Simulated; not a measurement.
# N2SC3H6, r2SCAN: a self-consistent calculation at fixed positions

Program: an electronic-structure code (development build), plane waves with its own PAW datasets. The system is an isolated atom, molecule or cluster in a periodic box.

## Input

Lengths are in Å, energies in eV and positions fractional. Keys for the starting density, mixing and convergence are left out.

```yaml
crystal:
  lattice:
    - [14.592722, 0.0, 0.0]
    - [0.0, 14.824288, 0.0]
    - [0.0, 0.0, 13.770949]
  atoms:
    - { symbol: "N", position: [0.511514149, 0.409507153, 0.532190786] }
    - { symbol: S, position: [0.549533705, 0.489352991, 0.614374999] }
    - { symbol: C, position: [0.565546663, 0.584036096, 0.532924179] }
    - { symbol: C, position: [0.430903901, 0.445870554, 0.476770906] }
    - { symbol: "N", position: [0.441585467, 0.520100693, 0.430799642] }
    - { symbol: C, position: [0.532927595, 0.562037708, 0.429214558] }
    - { symbol: H, position: [0.485194991, 0.358224436, 0.57106979] }
    - { symbol: H, position: [0.526553486, 0.641775564, 0.560188519] }
    - { symbol: H, position: [0.636091043, 0.600150629, 0.532409887] }
    - { symbol: H, position: [0.363908957, 0.413163505, 0.481860014] }
    - { symbol: H, position: [0.532629887, 0.621578951, 0.385625001] }
    - { symbol: H, position: [0.583225555, 0.516103238, 0.396416589] }
kpoints:
  mp_grid: { grid: [1, 1, 1], shift: [0.0, 0.0, 0.0] }
magnetization:
  spin_polarized: false
scf:
  occupations: { method: fermi_dirac }
  lower_state_search: "off"
hamiltonian:
  pseudopotentials: { kind: paw }
  xc: r2scan
basis:
  ecutwfc: 500
```

## Result

- Free energy: -2525.0548 eV per cell, -210.4212 eV per atom (its zero depends on the PAW datasets)
- Energy extrapolated to zero smearing: -2525.0548 eV per cell
- Valence electrons: 34
- k-points at the start of the run: 1
- Spin: not polarised

Electrons near each atom are the smooth valence density's integral over a sphere (radii in Å: N 1.02, S 1.32, C 1.06, H 0.66). The spheres may overlap, only waves up to 11 Å⁻¹ are summed, and the values aren't ionic charges.

| Atom | Electrons |
|---|---|
| N 1 | 5.36 |
| S 2 | 5.80 |
| C 3 | 4.56 |
| C 4 | 4.79 |
| N 5 | 5.42 |
| C 6 | 4.71 |
| H 7 | 0.99 |
| H 8 | 0.88 |
| H 9 | 0.93 |
| H 10 | 0.87 |
| H 11 | 0.92 |
| H 12 | 0.88 |

Long-wave Fourier components of the smooth valence density, as its integral over the cell times exp(-iG·r), in electrons:

| h k l | d, Å | Re | Im |
|---|---|---|---|
| 0 1 0 | 14.824 | -30.1 | 0.61 |
| 1 0 0 | 14.593 | -31.0 | 1.83 |
| 0 0 1 | 13.771 | -29.9 | 0.86 |
| 1 1 0 | 10.399 | 25.3 | -1.85 |
| 1 -1 0 | 10.399 | 29.5 | -0.96 |
| 0 1 1 | 10.089 | 27.8 | -0.95 |
| 0 1 -1 | 10.089 | 25.0 | 0.26 |
| 1 0 1 | 10.015 | 25.2 | -2.08 |
| 1 0 -1 | 10.015 | 29.3 | -0.45 |
| 1 1 1 | 8.299 | -21.5 | 1.74 |
| 1 1 -1 | 8.299 | -22.5 | 0.45 |
| 1 -1 1 | 8.299 | -22.6 | 1.21 |
| 1 -1 -1 | 8.299 | -29.3 | 0.19 |
| 0 2 0 | 7.412 | 20.4 | -0.93 |

This state isn't known to be the ground state.
